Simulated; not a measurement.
# Ag2F5Rb2Cl, RPBE: a self-consistent calculation at fixed positions

Program: an electronic-structure code (development build), plane waves with its own PAW datasets. The cell is a crystal's, with a point defect. It was generated, and needn't be a real material.

## Input

Lengths are in Å, energies in eV and positions fractional. Keys for the starting density, mixing and convergence are left out.

```yaml
crystal:
  lattice:
    - [-3.312525, 3.311077, 4.398176]
    - [3.315376, -3.313685, 4.402274]
    - [3.301227, 3.302387, -4.400134]
  atoms:
    - { symbol: Ag, position: [0.510673, 0.005403, 0.507383] }
    - { symbol: Ag, position: [0.998223, 0.500537, 0.500758] }
    - { symbol: F, position: [0.745769, 0.243197, 0.498023] }
    - { symbol: F, position: [0.243046, 0.745179, 0.494659] }
    - { symbol: Rb, position: [0.254793, 0.24579, 0.003993] }
    - { symbol: Rb, position: [0.753892, 0.757339, 0.007014] }
    - { symbol: F, position: [0.741934, 0.228282, 0.966737] }
    - { symbol: Cl, position: [0.235303, 0.268193, 0.500931] }
    - { symbol: F, position: [0.269865, 0.767072, 0.035697] }
    - { symbol: F, position: [0.770869, 0.723321, 0.49837] }
kpoints:
  mp_grid: { grid: [4, 4, 4], shift: [0.5, 0.5, 0.5] }
magnetization:
  spin_polarized: false
scf:
  occupations: { method: gaussian, width: 0.0333 }
  lower_state_search: "off"
hamiltonian:
  pseudopotentials: { kind: paw }
  xc: rpbe
basis:
  ecutwfc: 420
```

## Result

- Free energy: -26883.6762 eV per cell, -2688.3676 eV per atom (its zero depends on the PAW datasets)
- Energy extrapolated to zero smearing: -26883.6749 eV per cell
- Valence electrons: 98
- k-points at the start of the run: 32
- Spin: not polarised

Electrons near each atom are the smooth valence density's integral over a sphere (radii in Å: Ag 1.40, F 0.96, Rb 1.40, Cl 1.28). The spheres may overlap, only waves up to 11 Å⁻¹ are summed, and the values aren't ionic charges.

| Atom | Electrons |
|---|---|
| Ag 1 | 17.92 |
| Ag 2 | 18.06 |
| F 3 | 6.66 |
| F 4 | 6.65 |
| Rb 5 | 7.46 |
| Rb 6 | 7.46 |
| F 7 | 6.65 |
| Cl 8 | 6.39 |
| F 9 | 6.64 |
| F 10 | 6.66 |

Long-wave Fourier components of the smooth valence density, as its integral over the cell times exp(-iG·r), in electrons:

| h k l | d, Å | Re | Im |
|---|---|---|---|
| 0 1 0 | 5.290 | 0.42 | 0.40 |
| 0 1 -1 | 5.288 | 0.53 | -1.07 |
| 1 0 -1 | 5.287 | 0.08 | -1.52 |
| 1 0 0 | 5.285 | 0.34 | 2.18 |
| 1 -1 0 | 4.686 | -33.2 | -0.03 |
| 0 0 1 | 4.670 | -30.8 | -0.07 |
| 1 1 -1 | 4.400 | 30.1 | -1.33 |
| 1 -1 -1 | 3.308 | 26.9 | 1.71 |
| 1 -1 1 | 3.307 | 26.7 | 0.34 |
| 0 2 -1 | 3.209 | -26.1 | 1.26 |
| 2 0 -1 | 3.206 | -25.9 | 1.49 |
| 1 1 0 | 3.203 | -22.2 | 1.99 |
| 1 1 -2 | 3.202 | -22.3 | -0.26 |
| 1 -2 0 | 2.809 | -4.68 | -1.47 |

This state isn't known to be the ground state.
